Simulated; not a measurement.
# Ni2O2Cl2, a composed functional: a self-consistent calculation at fixed positions

Program: an electronic-structure code (development build), plane waves with its own PAW datasets. The cell is a known structure type with other elements put in, then strained and with its atoms displaced. It was generated, and needn't be a real material.

## Input

Lengths are in Å, energies in eV and positions fractional. Keys for the starting density, mixing and convergence are left out.

```yaml
crystal:
  lattice:
    - [3.644743, -0.068246, -0.014962]
    - [-0.060057, 3.231557, 0.016617]
    - [-0.030522, 0.038521, 7.706606]
  atoms:
    - { symbol: Ni, position: [0.002662, 0.504785, 0.100727] }
    - { symbol: Ni, position: [0.501657, 0.997956, 0.9064] }
    - { symbol: O, position: [0.99947, 0.999549, 0.923033] }
    - { symbol: O, position: [0.493553, 0.507359, 0.080301] }
    - { symbol: Cl, position: [0.992067, 0.995962, 0.30607] }
    - { symbol: Cl, position: [0.512219, 0.507953, 0.69813] }
kpoints:
  mp_grid: { grid: [3, 4, 2], shift: [0, 0, 0] }
magnetization:
  spin_polarized: false
scf:
  occupations: { method: fermi_dirac }
hamiltonian:
  pseudopotentials: { kind: paw }
  xc: { exchange: pbe, correlation: pbe, exx: { coeff: 0.24 } }
basis:
  ecutwfc: 420
```

## Result

The hybrid ran on the mesh above. Its free energy and density were then corrected to a 5×6×3 mesh, by adding the change that a PBE run showed between the two meshes.

- Free energy: -14968.3048 eV per cell, -2494.7175 eV per atom (its zero depends on the PAW datasets)
- Valence electrons: 62
- k-points at the start of the run: 14
- Spin: not polarised

Electrons near each atom are the smooth valence density's integral over a sphere (radii in Å: Ni 1.38, O 0.95, Cl 1.28). The spheres may overlap, only waves up to 11 Å⁻¹ are summed, and the values aren't ionic charges.

| Atom | Electrons |
|---|---|
| Ni 1 | 18.35 |
| Ni 2 | 18.35 |
| O 3 | 5.70 |
| O 4 | 5.71 |
| Cl 5 | 6.20 |
| Cl 6 | 6.19 |

Long-wave Fourier components of the smooth valence density, as its integral over the cell times exp(-iG·r), in electrons:

| h k l | d, Å | Re | Im |
|---|---|---|---|
| 0 0 1 | 7.706 | 33.8 | -0.67 |
| 0 0 2 | 3.853 | 8.42 | -0.38 |
| 1 0 0 | 3.643 | 0.02 | 0.26 |
| 1 0 -1 | 3.303 | 0.01 | 18.5 |
| 1 0 1 | 3.284 | -0.82 | -19.2 |
| 0 1 0 | 3.230 | 0.01 | 1.12 |
| 0 1 1 | 2.989 | 0.46 | 13.6 |
| 0 1 -1 | 2.968 | 0.15 | -12.4 |
| 1 0 -2 | 2.657 | -0.40 | 13.2 |
| 1 0 2 | 2.637 | -1.27 | -13.9 |
| 0 0 3 | 2.569 | -1.20 | 0.23 |
| 0 1 2 | 2.487 | 1.63 | 32.6 |
| 0 1 -2 | 2.463 | 0.86 | -32.1 |
| 1 -1 0 | 2.463 | -11.7 | 0.45 |

This state isn't known to be the ground state.
